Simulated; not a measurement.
# Pb2F2Rb2, PBE: a self-consistent calculation at fixed positions

Program: an electronic-structure code (development build), plane waves with its own PAW datasets. The cell is a known structure type with other elements put in, then strained and with its atoms displaced. It was generated, and needn't be a real material.

## Input

Lengths are in Å, energies in eV and positions fractional. Keys for the starting density, mixing and convergence are left out.

```yaml
crystal:
  lattice:
    - [4.412942, -0.087096, 0.026836]
    - [-0.087096, 4.52511, 0.036007]
    - [0.047253, 0.063402, 7.956283]
  atoms:
    - { symbol: Pb, position: [0.015199, 0.484856, 0.208012] }
    - { symbol: Pb, position: [0.493403, 0.00726, 0.813525] }
    - { symbol: F, position: [0.987854, 0.009117, 0.993639] }
    - { symbol: F, position: [0.513123, 0.509583, 0.996054] }
    - { symbol: Rb, position: [0.005539, 0.483618, 0.655272] }
    - { symbol: Rb, position: [0.502108, 0.018124, 0.353215] }
kpoints:
  mp_grid: { grid: [4, 4, 3], shift: [0.5, 0.0, 0.0] }
magnetization:
  spin_polarized: false
scf:
  occupations: { method: fermi_dirac, width: 0.0336 }
  lower_state_search: "off"
hamiltonian:
  pseudopotentials: { kind: paw }
  xc: pbe
basis:
  ecutwfc: 420
```

## Result

- Free energy: -31962.5671 eV per cell, -5327.0945 eV per atom (its zero depends on the PAW datasets)
- Energy extrapolated to zero smearing: -31962.5621 eV per cell
- Valence electrons: 60
- k-points at the start of the run: 24
- Spin: not polarised

Electrons near each atom are the smooth valence density's integral over a sphere (radii in Å: Pb 1.40, F 0.96, Rb 1.40). The spheres may overlap, only waves up to 11 Å⁻¹ are summed, and the values aren't ionic charges.

| Atom | Electrons |
|---|---|
| Pb 1 | 11.90 |
| Pb 2 | 11.87 |
| F 3 | 6.60 |
| F 4 | 6.60 |
| Rb 5 | 7.51 |
| Rb 6 | 7.53 |

Long-wave Fourier components of the smooth valence density, as its integral over the cell times exp(-iG·r), in electrons:

| h k l | d, Å | Re | Im |
|---|---|---|---|
| 0 0 1 | 7.955 | 12.7 | 0.09 |
| 0 1 0 | 4.522 | 0.02 | -2.72 |
| 1 0 0 | 4.410 | -0.01 | -0.49 |
| 0 0 2 | 3.978 | -6.14 | 3.00 |
| 0 1 1 | 3.959 | 0.47 | 9.28 |
| 0 1 -1 | 3.904 | 1.43 | -8.59 |
| 1 0 1 | 3.878 | -1.26 | -7.95 |
| 1 0 -1 | 3.837 | -0.62 | 9.20 |
| 1 -1 0 | 3.221 | -13.3 | 1.61 |
| 1 1 0 | 3.097 | -12.7 | -0.41 |
| 0 1 2 | 3.011 | 1.57 | 18.1 |
| 1 -1 -1 | 2.988 | 9.83 | 0.21 |
| 1 -1 1 | 2.983 | 12.1 | 1.07 |
| 1 0 2 | 2.972 | -1.98 | -14.7 |

This state isn't known to be the ground state.
